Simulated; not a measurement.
# Pr2O2Br2, PBE: a self-consistent calculation at fixed positions

Program: an electronic-structure code (development build), plane waves with its own PAW datasets. The cell is a known structure type with other elements put in, then strained and with its atoms displaced. It was generated, and needn't be a real material.

## Input

Lengths are in Å, energies in eV and positions fractional. Keys for the starting density, mixing and convergence are left out.

```yaml
crystal:
  lattice:
    - [4.168636, 0.017366, 0.00205]
    - [0.017366, 4.152198, -0.00694]
    - [0.003447, -0.011666, 7.039985]
  atoms:
    - { symbol: Pr, position: [0.000373, 0.50471, 0.174822] }
    - { symbol: Pr, position: [0.503724, 0.984962, 0.82285] }
    - { symbol: O, position: [0.998359, 0.000854, 0.997134] }
    - { symbol: O, position: [0.506166, 0.505213, 0.003476] }
    - { symbol: Br, position: [0.98846, 0.493086, 0.645903] }
    - { symbol: Br, position: [0.502363, 0.006537, 0.351321] }
kpoints:
  mp_grid: { grid: [4, 4, 3], shift: [0.5, 0.5, 0.0] }
magnetization:
  spin_polarized: false
scf:
  occupations: { method: fermi_dirac }
  lower_state_search: "off"
hamiltonian:
  pseudopotentials: { kind: paw }
  xc: pbe
basis:
  ecutwfc: 420
```

## Result

- Free energy: -20580.8883 eV per cell, -3430.1480 eV per atom (its zero depends on the PAW datasets)
- Energy extrapolated to zero smearing: -20580.3953 eV per cell
- Valence electrons: 52
- k-points at the start of the run: 24
- Spin: not polarised

Electrons near each atom are the smooth valence density's integral over a sphere (radii in Å: Pr 1.40, O 0.95, Br 1.40). The spheres may overlap, only waves up to 11 Å⁻¹ are summed, and the values aren't ionic charges.

| Atom | Electrons |
|---|---|
| Pr 1 | 10.39 |
| Pr 2 | 10.38 |
| O 3 | 5.65 |
| O 4 | 5.65 |
| Br 5 | 6.15 |
| Br 6 | 6.15 |

Long-wave Fourier components of the smooth valence density, as its integral over the cell times exp(-iG·r), in electrons:

| h k l | d, Å | Re | Im |
|---|---|---|---|
| 0 0 1 | 7.040 | 14.1 | -0.02 |
| 1 0 0 | 4.168 | -0.01 | 0.83 |
| 0 1 0 | 4.152 | -0.03 | 0.77 |
| 1 0 1 | 3.588 | -0.29 | -6.07 |
| 1 0 -1 | 3.585 | 0.39 | 6.29 |
| 0 1 -1 | 3.582 | 0.35 | -5.83 |
| 0 1 1 | 3.571 | -0.45 | 7.25 |
| 0 0 2 | 3.520 | -0.25 | -0.19 |
| 1 1 0 | 2.954 | -7.56 | -0.68 |
| 1 -1 0 | 2.930 | -7.37 | 0.38 |
| 1 1 -1 | 2.726 | 6.21 | -0.27 |
| 1 1 1 | 2.722 | 7.73 | -0.29 |
| 1 -1 1 | 2.708 | 6.34 | 0.32 |
| 1 -1 -1 | 2.702 | 7.56 | 0.31 |

This state isn't known to be the ground state.
